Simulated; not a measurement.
# Cl4Bi2Ag2S2, Hartree-Fock: a self-consistent calculation at fixed positions

Program: an electronic-structure code (development build), plane waves with its own PAW datasets. The cell is strained, with displaced atoms. It was generated, and needn't be a real material.

## Input

Lengths are in Å, energies in eV and positions fractional. Keys for the starting density, mixing and convergence are left out.

```yaml
crystal:
  lattice:
    - [4.066012, -0.027343, -0.060069]
    - [2.080214, -6.738223, 0.097316]
    - [0.13348, 0.163907, -8.3023]
  atoms:
    - { symbol: Cl, position: [0.330563, 0.313433, 0.450115] }
    - { symbol: Cl, position: [0.668075, 0.681491, 0.935787] }
    - { symbol: Cl, position: [0.651598, 0.696725, 0.565878] }
    - { symbol: Cl, position: [0.369387, 0.308107, 0.05724] }
    - { symbol: Bi, position: [0.281469, 0.405242, 0.745976] }
    - { symbol: Bi, position: [0.719785, 0.585018, 0.25119] }
    - { symbol: Ag, position: [0.011422, 0.011324, 0.502787] }
    - { symbol: Ag, position: [0.013756, 0.982157, 0.993048] }
    - { symbol: S, position: [0.91816, 0.166414, 0.765618] }
    - { symbol: S, position: [0.076834, 0.846297, 0.257865] }
kpoints:
  mp_grid: { grid: [3, 2, 1], shift: [0, 0, 0] }
magnetization:
  spin_polarized: false
scf:
  occupations: { method: fermi_dirac }
hamiltonian:
  pseudopotentials: { kind: paw }
  xc: hf
basis:
  ecutwfc: 420
```

## Result

The hybrid ran on the mesh above. Its free energy and density were then corrected to a 5×3×2 mesh, by adding the change that a PBE run showed between the two meshes.

- Free energy: -45628.0055 eV per cell, -4562.8005 eV per atom (its zero depends on the PAW datasets)
- Valence electrons: 108
- k-points at the start of the run: 4
- Spin: not polarised

Electrons near each atom are the smooth valence density's integral over a sphere (radii in Å: Cl 1.28, Bi 1.40, Ag 1.40, S 1.32). The spheres may overlap, only waves up to 11 Å⁻¹ are summed, and the values aren't ionic charges.

| Atom | Electrons |
|---|---|
| Cl 1 | 6.35 |
| Cl 2 | 6.32 |
| Cl 3 | 6.31 |
| Cl 4 | 6.33 |
| Bi 5 | 12.56 |
| Bi 6 | 12.43 |
| Ag 7 | 18.22 |
| Ag 8 | 18.16 |
| S 9 | 5.63 |
| S 10 | 5.55 |

Long-wave Fourier components of the smooth valence density, as its integral over the cell times exp(-iG·r), in electrons:

| h k l | d, Å | Re | Im |
|---|---|---|---|
| 0 0 1 | 8.295 | -0.23 | 1.96 |
| 0 1 0 | 6.720 | 9.46 | -0.16 |
| 0 1 -1 | 5.324 | -12.5 | 1.60 |
| 0 1 1 | 5.125 | 12.3 | 3.03 |
| 0 0 2 | 4.147 | 16.8 | 1.12 |
| 1 1 0 | 3.906 | 18.5 | -1.78 |
| 1 0 0 | 3.874 | 21.8 | -1.86 |
| 0 1 -2 | 3.592 | 35.6 | -0.92 |
| 1 0 1 | 3.567 | 9.15 | 1.63 |
| 1 1 1 | 3.560 | -7.24 | 2.23 |
| 1 1 -1 | 3.509 | 9.34 | 2.53 |
| 0 1 2 | 3.469 | 34.2 | 1.61 |
| 1 0 -1 | 3.457 | -9.56 | 0.43 |
| 0 2 0 | 3.360 | 19.8 | 1.79 |

This state isn't known to be the ground state.
